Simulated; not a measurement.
# Au4Si4Mg4, PBE: a self-consistent calculation at fixed positions

Program: an electronic-structure code (development build), plane waves with its own PAW datasets. The cell is a known structure type with other elements put in, then strained and with its atoms displaced. It was generated, and needn't be a real material.

## Input

Lengths are in Å, energies in eV and positions fractional. Keys for the starting density, mixing and convergence are left out.

```yaml
crystal:
  lattice:
    - [7.140524, 0.012166, -0.048112]
    - [0.007205, 4.243888, -0.01413]
    - [-0.053517, -0.026538, 7.886141]
  atoms:
    - { symbol: Au, position: [0.013625, 0.201695, 0.605483] }
    - { symbol: Au, position: [0.45265, 0.737443, 0.199027] }
    - { symbol: Au, position: [0.502857, 0.216326, 0.787751] }
    - { symbol: Au, position: [0.959899, 0.747685, 0.291402] }
    - { symbol: Si, position: [0.252851, 0.262766, 0.383753] }
    - { symbol: Si, position: [0.243231, 0.744784, 0.888726] }
    - { symbol: Si, position: [0.739937, 0.22368, 0.146275] }
    - { symbol: Si, position: [0.734804, 0.796585, 0.64947] }
    - { symbol: Mg, position: [0.160534, 0.284754, 0.056729] }
    - { symbol: Mg, position: [0.331602, 0.774385, 0.577522] }
    - { symbol: Mg, position: [0.632361, 0.28671, 0.44467] }
    - { symbol: Mg, position: [0.878903, 0.802258, 0.976789] }
kpoints:
  mp_grid: { grid: [3, 4, 3], shift: [0.5, 0.0, 0.5] }
magnetization:
  spin_polarized: false
scf:
  occupations: { method: fermi_dirac }
  lower_state_search: "off"
hamiltonian:
  pseudopotentials: { kind: paw }
  xc: pbe
basis:
  ecutwfc: 420
```

## Result

- Free energy: -62833.9657 eV per cell, -5236.1638 eV per atom (its zero depends on the PAW datasets)
- Energy extrapolated to zero smearing: -62833.8947 eV per cell
- Valence electrons: 132
- k-points at the start of the run: 19
- Spin: not polarised

Electrons near each atom are the smooth valence density's integral over a sphere (radii in Å: Au 1.40, Si 1.40, Mg 1.40). The spheres may overlap, only waves up to 11 Å⁻¹ are summed, and the values aren't ionic charges.

| Atom | Electrons |
|---|---|
| Au 1 | 17.80 |
| Au 2 | 17.72 |
| Au 3 | 17.75 |
| Au 4 | 17.76 |
| Si 5 | 3.25 |
| Si 6 | 3.17 |
| Si 7 | 3.10 |
| Si 8 | 3.09 |
| Mg 9 | 9.06 |
| Mg 10 | 9.08 |
| Mg 11 | 9.06 |
| Mg 12 | 9.13 |

Long-wave Fourier components of the smooth valence density, as its integral over the cell times exp(-iG·r), in electrons:

| h k l | d, Å | Re | Im |
|---|---|---|---|
| 0 0 1 | 7.886 | -7.63 | -6.52 |
| 1 0 0 | 7.140 | 0.57 | -4.62 |
| 1 0 -1 | 5.329 | -7.56 | 5.21 |
| 1 0 1 | 5.258 | -3.16 | -8.58 |
| 0 1 0 | 4.244 | 7.11 | 0.79 |
| 0 0 2 | 3.943 | -9.47 | -13.0 |
| 0 1 -1 | 3.747 | -34.1 | 0.24 |
| 0 1 1 | 3.727 | 31.3 | 18.0 |
| 1 1 0 | 3.653 | 4.05 | 4.98 |
| 1 -1 0 | 3.643 | 2.91 | -1.51 |
| 2 0 0 | 3.570 | 35.4 | 10.3 |
| 1 0 -2 | 3.471 | 30.2 | 5.10 |
| 1 0 2 | 3.432 | 2.10 | -6.58 |
| 1 1 -1 | 3.331 | -15.2 | 10.7 |

This state isn't known to be the ground state.
